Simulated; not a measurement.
# Lu2Ta2Ge2O10, r2SCAN: a self-consistent calculation at fixed positions

Program: an electronic-structure code (development build), plane waves with its own PAW datasets. The cell is a known structure type with other elements put in, then strained and with its atoms displaced. It was generated, and needn't be a real material.

## Input

Lengths are in Å, energies in eV and positions fractional. Keys for the starting density, mixing and convergence are left out.

```yaml
crystal:
  lattice:
    - [3.573383, 4.470681, -0.025963]
    - [3.542582, -4.447049, -0.028859]
    - [3.291331, 0.008569, -6.787577]
  atoms:
    - { symbol: Lu, position: [0.341997, 0.689811, 0.243975] }
    - { symbol: Lu, position: [0.663969, 0.305251, 0.766702] }
    - { symbol: Ta, position: [0.022168, 0.030254, 0.975143] }
    - { symbol: Ta, position: [0.019144, 0.987824, 0.500773] }
    - { symbol: Ge, position: [0.30904, 0.677358, 0.730711] }
    - { symbol: Ge, position: [0.703044, 0.300413, 0.259402] }
    - { symbol: O, position: [0.043492, 0.925236, 0.268061] }
    - { symbol: O, position: [0.920071, 0.058839, 0.755493] }
    - { symbol: O, position: [0.636009, 0.777402, 0.595494] }
    - { symbol: O, position: [0.237516, 0.366979, 0.914205] }
    - { symbol: O, position: [0.355196, 0.221894, 0.398415] }
    - { symbol: O, position: [0.774599, 0.626952, 0.084703] }
    - { symbol: O, position: [0.309793, 0.911254, 0.875452] }
    - { symbol: O, position: [0.096263, 0.693988, 0.595532] }
    - { symbol: O, position: [0.678141, 0.118373, 0.113893] }
    - { symbol: O, position: [0.901747, 0.302392, 0.38688] }
kpoints:
  mp_grid: { grid: [4, 4, 3], shift: [0.5, 0.0, 0.5] }
magnetization:
  spin_polarized: false
scf:
  occupations: { method: fermi_dirac }
  lower_state_search: "off"
hamiltonian:
  pseudopotentials: { kind: paw }
  xc: r2scan
basis:
  ecutwfc: 500
```

## Result

- Free energy: -63676.8227 eV per cell, -3979.8014 eV per atom (its zero depends on the PAW datasets)
- Energy extrapolated to zero smearing: -63676.7100 eV per cell
- Valence electrons: 164
- k-points at the start of the run: 24
- Spin: not polarised

Electrons near each atom are the smooth valence density's integral over a sphere (radii in Å: Lu 1.40, Ta 1.40, Ge 1.40, O 0.95). The spheres may overlap, only waves up to 11 Å⁻¹ are summed, and the values aren't ionic charges.

| Atom | Electrons |
|---|---|
| Lu 1 | 22.61 |
| Lu 2 | 22.72 |
| Ta 3 | 11.92 |
| Ta 4 | 12.41 |
| Ge 5 | 14.54 |
| Ge 6 | 14.90 |
| O 7 | 5.84 |
| O 8 | 5.90 |
| O 9 | 5.82 |
| O 10 | 5.86 |
| O 11 | 5.83 |
| O 12 | 5.72 |
| O 13 | 5.78 |
| O 14 | 5.92 |
| O 15 | 5.84 |
| O 16 | 5.87 |

Long-wave Fourier components of the smooth valence density, as its integral over the cell times exp(-iG·r), in electrons:

| h k l | d, Å | Re | Im |
|---|---|---|---|
| 0 0 1 | 6.762 | 0.23 | 1.26 |
| 1 0 0 | 5.204 | -1.81 | -1.00 |
| 0 1 0 | 5.173 | 4.96 | -2.35 |
| 1 0 1 | 5.112 | -11.2 | 2.79 |
| 0 1 1 | 5.085 | 10.1 | -4.54 |
| 1 -1 0 | 4.459 | -20.2 | 0.42 |
| 1 -1 -1 | 3.724 | -7.85 | -2.16 |
| 1 -1 1 | 3.721 | 7.27 | 1.58 |
| 1 1 1 | 3.556 | -7.48 | -1.04 |
| 1 0 -1 | 3.551 | 1.18 | 1.78 |
| 0 1 -1 | 3.539 | -8.05 | -6.59 |
| 1 0 2 | 3.464 | 43.3 | 0.11 |
| 0 1 2 | 3.456 | 49.6 | 4.44 |
| 0 0 2 | 3.381 | -40.2 | 5.32 |

This state isn't known to be the ground state.
